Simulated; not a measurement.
# Ge4LiFe6, PBE: a self-consistent calculation at fixed positions

Program: an electronic-structure code (development build), plane waves with its own PAW datasets. The cell is strained, with displaced atoms. It was generated, and needn't be a real material.

## Input

Lengths are in Å, energies in eV and positions fractional. Keys for the starting density, mixing and convergence are left out.

```yaml
crystal:
  lattice:
    - [4.907268, 0.009255, 0.104071]
    - [-2.445619, 4.536176, -0.012942]
    - [0.129843, -2.968562, 6.661306]
  atoms:
    - { symbol: Ge, position: [0.339663, 0.678558, 0.989199] }
    - { symbol: Ge, position: [0.638611, 0.324969, 0.990188] }
    - { symbol: Li, position: [0.007826, 0.003421, 0.005479] }
    - { symbol: Fe, position: [0.615263, 0.700551, 0.306563] }
    - { symbol: Fe, position: [0.612087, 0.208212, 0.303411] }
    - { symbol: Fe, position: [0.096105, 0.715836, 0.316536] }
    - { symbol: Fe, position: [0.395758, 0.30576, 0.68799] }
    - { symbol: Fe, position: [0.889427, 0.290277, 0.687511] }
    - { symbol: Fe, position: [0.408584, 0.807434, 0.694943] }
    - { symbol: Ge, position: [0.120631, 0.247078, 0.378591] }
    - { symbol: Ge, position: [0.85018, 0.73655, 0.61629] }
kpoints:
  mp_grid: { grid: [4, 4, 3], shift: [0.5, 0.0, 0.5] }
magnetization:
  spin_polarized: false
scf:
  occupations: { method: fermi_dirac }
  lower_state_search: "off"
hamiltonian:
  pseudopotentials: { kind: paw }
  xc: pbe
basis:
  ecutwfc: 420
```

## Result

- Free energy: -44266.7505 eV per cell, -4024.2500 eV per atom (its zero depends on the PAW datasets)
- Energy extrapolated to zero smearing: -44266.3649 eV per cell
- Valence electrons: 155
- k-points at the start of the run: 24
- Spin: not polarised

Electrons near each atom are the smooth valence density's integral over a sphere (radii in Å: Ge 1.40, Li 1.40, Fe 1.40). The spheres may overlap, only waves up to 11 Å⁻¹ are summed, and the values aren't ionic charges.

| Atom | Electrons |
|---|---|
| Ge 1 | 13.07 |
| Ge 2 | 13.13 |
| Li 3 | 2.79 |
| Fe 4 | 15.95 |
| Fe 5 | 15.90 |
| Fe 6 | 15.89 |
| Fe 7 | 15.99 |
| Fe 8 | 15.96 |
| Fe 9 | 15.95 |
| Ge 10 | 13.22 |
| Ge 11 | 13.27 |

Long-wave Fourier components of the smooth valence density, as its integral over the cell times exp(-iG·r), in electrons:

| h k l | d, Å | Re | Im |
|---|---|---|---|
| 0 0 1 | 6.682 | -23.1 | 1.18 |
| 0 1 -1 | 4.412 | -12.6 | 1.11 |
| 1 0 0 | 4.263 | -17.1 | 3.45 |
| 1 -1 0 | 4.189 | -11.3 | -1.54 |
| 0 1 0 | 4.163 | -15.2 | -0.10 |
| 1 -1 1 | 4.000 | -19.5 | -2.00 |
| 1 0 -1 | 3.905 | -19.8 | 1.30 |
| 1 0 1 | 3.347 | -9.98 | -6.28 |
| 0 0 2 | 3.341 | -29.7 | 2.19 |
| 0 1 -2 | 3.336 | -5.35 | 1.15 |
| 1 -1 -1 | 3.223 | -5.71 | 1.25 |
| 0 1 1 | 3.031 | 3.18 | -1.22 |
| 1 -1 2 | 2.978 | 4.06 | -2.61 |
| 1 0 -2 | 2.876 | 0.00 | -4.87 |

This state isn't known to be the ground state.
